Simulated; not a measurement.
# Ga2Pt2Mn2, r2SCAN: a self-consistent calculation at fixed positions

Program: an electronic-structure code (development build), plane waves with its own PAW datasets. The cell is strained, with displaced atoms. It was generated, and needn't be a real material.

## Input

Lengths are in Å, energies in eV and positions fractional. Keys for the starting density, mixing and convergence are left out.

```yaml
crystal:
  lattice:
    - [4.397715, -0.002309, -0.006921]
    - [-2.200857, 3.85265, -0.013183]
    - [-0.008917, -0.024761, 5.714109]
  atoms:
    - { symbol: Ga, position: [0.335534, 0.651765, 0.753991] }
    - { symbol: Ga, position: [0.667608, 0.338151, 0.243077] }
    - { symbol: Pt, position: [0.33742, 0.673531, 0.245047] }
    - { symbol: Pt, position: [0.671463, 0.33824, 0.753142] }
    - { symbol: Mn, position: [0.006405, 0.011894, 0.009159] }
    - { symbol: Mn, position: [0.006176, 0.988087, 0.50449] }
kpoints:
  mp_grid: { grid: [5, 5, 3], shift: [0.0, 0.0, 0.5] }
magnetization:
  spin_polarized: false
scf:
  occupations: { method: fermi_dirac }
  lower_state_search: "off"
hamiltonian:
  pseudopotentials: { kind: paw }
  xc: r2scan
basis:
  ecutwfc: 500
```

## Result

- Free energy: -40460.4982 eV per cell, -6743.4164 eV per atom (its zero depends on the PAW datasets)
- Energy extrapolated to zero smearing: -40460.2984 eV per cell
- Valence electrons: 92
- k-points at the start of the run: 38
- Spin: not polarised

Electrons near each atom are the smooth valence density's integral over a sphere (radii in Å: Ga 1.40, Pt 1.40, Mn 1.40). The spheres may overlap, only waves up to 11 Å⁻¹ are summed, and the values aren't ionic charges.

| Atom | Electrons |
|---|---|
| Ga 1 | 12.17 |
| Ga 2 | 12.17 |
| Pt 3 | 17.02 |
| Pt 4 | 17.02 |
| Mn 5 | 14.10 |
| Mn 6 | 14.08 |

Long-wave Fourier components of the smooth valence density, as the integral over the cell of the density times exp(-iG·r), in electrons:

| h k l | d, Å | Re | Im |
|---|---|---|---|
| 0 0 1 | 5.714 | 1.57 | -0.38 |
| 0 1 0 | 3.851 | -0.70 | 0.13 |
| 1 -1 0 | 3.821 | 1.23 | -0.69 |
| 1 0 0 | 3.817 | 0.28 | -0.47 |
| 0 1 -1 | 3.207 | -4.97 | -0.08 |
| 1 0 -1 | 3.184 | 3.10 | -0.04 |
| 0 1 1 | 3.181 | 3.61 | -3.21 |
| 1 -1 1 | 3.179 | 2.50 | 2.12 |
| 1 -1 -1 | 3.174 | -3.56 | 1.00 |
| 1 0 1 | 3.164 | -4.30 | 0.10 |
| 0 0 2 | 2.857 | -18.4 | -2.29 |
| 0 1 -2 | 2.304 | 33.5 | 1.25 |
| 1 0 -2 | 2.295 | 32.3 | 0.26 |
| 1 -1 2 | 2.290 | 31.2 | -2.07 |

This state isn't known to be the ground state. Spin polarisation was switched off, and a magnetic state may lie much lower.
